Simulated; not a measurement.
# Ni2As2Co2, HSE06: a self-consistent calculation at fixed positions

Program: an electronic-structure code (development build), plane waves with its own PAW datasets. The cell is a known structure type with other elements put in, at an estimated volume. It was generated, and needn't be a real material.

## Input

Lengths are in Å, energies in eV and positions fractional. Keys for the starting density, mixing and convergence are left out.

```yaml
crystal:
  lattice:
    - [3.799608, 0.0, 0.0]
    - [0.0, 3.799608, 0.0]
    - [0.0, 0.0, 5.983831]
  atoms:
    - { symbol: Ni, position: [0.0, 0.0, 0.0] }
    - { symbol: Ni, position: [0.5, 0.5, 0.0] }
    - { symbol: As, position: [0.5, 0.0, 0.665] }
    - { symbol: As, position: [0.0, 0.5, 0.335] }
    - { symbol: Co, position: [0.5, 0.0, 0.25] }
    - { symbol: Co, position: [0.0, 0.5, 0.75] }
kpoints:
  mp_grid: { grid: [3, 3, 2], shift: [0, 0, 0] }
magnetization:
  spin_polarized: false
scf:
  occupations: { method: fermi_dirac, width: 0.0201 }
hamiltonian:
  pseudopotentials: { kind: paw }
  xc: hse06
basis:
  ecutwfc: 420
```

## Result

The hybrid ran on the mesh above. Its free energy and density were then corrected to a 5×5×3 mesh, by adding the change that a PBE run showed between the two meshes.

- Free energy: -31634.4641 eV per cell, -5272.4107 eV per atom (its zero depends on the PAW datasets)
- Valence electrons: 100
- k-points at the start of the run: 6
- Spin: not polarised

Electrons near each atom are the smooth valence density's integral over a sphere (radii in Å: Ni 1.38, As 1.40, Co 1.39). The spheres may overlap, only waves up to 11 Å⁻¹ are summed, and the values aren't ionic charges.

| Atom | Electrons |
|---|---|
| Ni 1 | 17.79 |
| Ni 2 | 17.79 |
| As 3 | 13.87 |
| As 4 | 13.87 |
| Co 5 | 16.66 |
| Co 6 | 16.66 |

Long-wave Fourier components of the smooth valence density, as the integral over the cell of the density times exp(-iG·r), in electrons:

| h k l | d, Å | Re | Im |
|---|---|---|---|
| 0 0 1 | 5.984 | 19.8 | 0.00 |
| 0 1 1 | 3.208 | 0.00 | -8.20 |
| 0 1 -1 | 3.208 | 0.00 | 8.20 |
| 1 0 1 | 3.208 | 0.00 | 8.20 |
| 1 0 -1 | 3.208 | 0.00 | -8.20 |
| 0 0 2 | 2.992 | -7.44 | 0.00 |
| 1 1 0 | 2.687 | -16.4 | 0.00 |
| 1 -1 0 | 2.687 | -16.4 | 0.00 |
| 1 1 1 | 2.451 | 33.2 | 0.00 |
| 1 1 -1 | 2.451 | 33.2 | 0.00 |
| 1 -1 1 | 2.451 | 33.2 | 0.00 |
| 1 -1 -1 | 2.451 | 33.2 | 0.00 |
| 0 1 2 | 2.351 | 0.00 | -14.5 |
| 0 1 -2 | 2.351 | 0.00 | 14.5 |

This state isn't known to be the ground state. Spin polarisation was switched off, and a magnetic state may lie much lower.
